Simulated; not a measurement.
# Ti2O4, HSE06: a self-consistent calculation at fixed positions

Program: an electronic-structure code (development build), plane waves with its own PAW datasets. The cell matches entry 1530151 of the Crystallography Open Database, at 1.000 times its volume per atom.

## Input

Lengths are in Å, energies in eV and positions fractional. Keys for the starting density, mixing and convergence are left out.

```yaml
crystal:
  lattice:
    - [-1.89, 1.89, 4.755]
    - [1.89, -1.89, 4.755]
    - [1.89, 1.89, -4.755]
  atoms:
    - { symbol: Ti, position: [0.0, 0.0, 0.0], spin: 1.0 }
    - { symbol: Ti, position: [0.75, 0.25, 0.5], spin: 1.0 }
    - { symbol: O, position: [0.1775, 0.1775, 0.0] }
    - { symbol: O, position: [0.9275, 0.4275, 0.5] }
    - { symbol: O, position: [0.5725, 0.0725, 0.5] }
    - { symbol: O, position: [0.8225, 0.8225, 0.0] }
kpoints:
  mp_grid: { grid: [3, 3, 4], shift: [0, 0, 0] }
magnetization:
  spin_polarized: true
scf:
  occupations: { method: fermi_dirac }
hamiltonian:
  pseudopotentials: { kind: paw }
  xc: hse06
basis:
  ecutwfc: 420
```

## Result

The hybrid ran on the mesh above. Its free energy and density were then corrected to a 5×5×7 mesh, by adding the change that a PBE run showed between the two meshes.

- Free energy: -7271.6154 eV per cell, -1211.9359 eV per atom (its zero depends on the PAW datasets)
- Valence electrons: 48
- k-points at the start of the run: 14
- Spin: collinear, with every site's spin moment under 0.01 μB

Electrons near each atom are the smooth valence density's integral over a sphere (radii in Å: Ti 1.40, O 0.95). The spheres may overlap, only waves up to 11 Å⁻¹ are summed, and the values aren't ionic charges.

| Atom | Electrons |
|---|---|
| Ti 1 | 12.98 |
| Ti 2 | 12.98 |
| O 3 | 5.96 |
| O 4 | 5.96 |
| O 5 | 5.96 |
| O 6 | 5.96 |

Long-wave Fourier components of the smooth valence density, as its integral over the cell times exp(-iG·r), in electrons:

| h k l | d, Å | Re | Im |
|---|---|---|---|
| 1 0 -1 | 3.513 | 12.3 | -12.3 |
| 0 1 0 | 3.513 | 12.3 | -12.3 |
| 0 1 -1 | 3.513 | 12.3 | 12.3 |
| 1 0 0 | 3.513 | 12.3 | 12.3 |
| 2 1 -2 | 2.429 | -1.71 | -1.71 |
| 1 2 -2 | 2.429 | -1.71 | 1.71 |
| 1 2 -1 | 2.429 | -1.71 | -1.71 |
| 2 1 -1 | 2.429 | -1.71 | 1.71 |
| 2 2 -2 | 2.377 | 7.65 | 0.00 |
| 2 0 -1 | 2.330 | 2.33 | 0.00 |
| 0 2 -1 | 2.330 | 2.33 | 0.00 |
| 1 1 0 | 2.330 | 2.33 | 0.00 |
| 1 1 -2 | 2.330 | 2.33 | 0.00 |
| 1 -1 1 | 1.890 | 20.5 | 0.00 |

This state isn't known to be the ground state. A hybrid can settle in a wrong state on a partly filled d or f shell, so these values are doubtful.
